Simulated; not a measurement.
# Yb2Ni2Al4, revPBE: a self-consistent calculation at fixed positions

Program: an electronic-structure code (development build), plane waves with its own PAW datasets. The cell is strained, with displaced atoms. It was generated, and needn't be a real material.

## Input

Lengths are in Å, energies in eV and positions fractional. Keys for the starting density, mixing and convergence are left out.

```yaml
crystal:
  lattice:
    - [4.079791, -0.026248, -0.024071]
    - [2.072018, -4.909627, -0.036316]
    - [0.040657, -0.033509, -6.698496]
  atoms:
    - { symbol: Yb, position: [0.480162, 0.131971, 0.732462] }
    - { symbol: Yb, position: [0.588027, 0.803392, 0.286279] }
    - { symbol: Ni, position: [0.749836, 0.506183, 0.747787] }
    - { symbol: Ni, position: [0.269998, 0.435477, 0.241851] }
    - { symbol: Al, position: [0.17256, 0.712678, 0.951665] }
    - { symbol: Al, position: [0.834236, 0.278575, 0.445733] }
    - { symbol: Al, position: [0.918908, 0.300248, 0.072312] }
    - { symbol: Al, position: [0.18495, 0.692916, 0.51085] }
kpoints:
  mp_grid: { grid: [5, 4, 3], shift: [0.0, 0.5, 0.5] }
magnetization:
  spin_polarized: false
scf:
  occupations: { method: gaussian, width: 0.073 }
  lower_state_search: "off"
hamiltonian:
  pseudopotentials: { kind: paw }
  xc: revpbe
basis:
  ecutwfc: 420
```

## Result

- Free energy: -41453.7901 eV per cell, -5181.7238 eV per atom (its zero depends on the PAW datasets)
- Energy extrapolated to zero smearing: -41453.7803 eV per cell
- Valence electrons: 96
- k-points at the start of the run: 30
- Spin: not polarised

Electrons near each atom are the smooth valence density's integral over a sphere (radii in Å: Yb 1.40, Ni 1.38, Al 1.40). The spheres may overlap, only waves up to 11 Å⁻¹ are summed, and the values aren't ionic charges.

| Atom | Electrons |
|---|---|
| Yb 1 | 22.18 |
| Yb 2 | 22.36 |
| Ni 3 | 17.83 |
| Ni 4 | 18.15 |
| Al 5 | 2.15 |
| Al 6 | 2.49 |
| Al 7 | 2.45 |
| Al 8 | 2.49 |

Long-wave Fourier components of the smooth valence density, as its integral over the cell times exp(-iG·r), in electrons:

| h k l | d, Å | Re | Im |
|---|---|---|---|
| 0 0 1 | 6.698 | -6.94 | -0.49 |
| 0 1 0 | 4.896 | -12.3 | -1.57 |
| 0 1 1 | 3.971 | 20.1 | 2.79 |
| 0 1 -1 | 3.934 | -26.6 | -8.31 |
| 1 1 0 | 3.783 | -30.5 | -0.61 |
| 1 0 0 | 3.748 | -33.5 | 7.04 |
| 0 0 2 | 3.349 | -58.9 | 2.26 |
| 1 1 1 | 3.315 | 9.30 | 5.24 |
| 1 0 1 | 3.281 | -11.4 | -4.27 |
| 1 1 -1 | 3.273 | -1.69 | -1.46 |
| 1 0 -1 | 3.261 | 22.1 | -1.72 |
| 0 1 2 | 2.777 | 0.04 | 4.31 |
| 0 1 -2 | 2.752 | 19.5 | 1.18 |
| 1 2 0 | 2.565 | 12.6 | 3.80 |

This state isn't known to be the ground state.
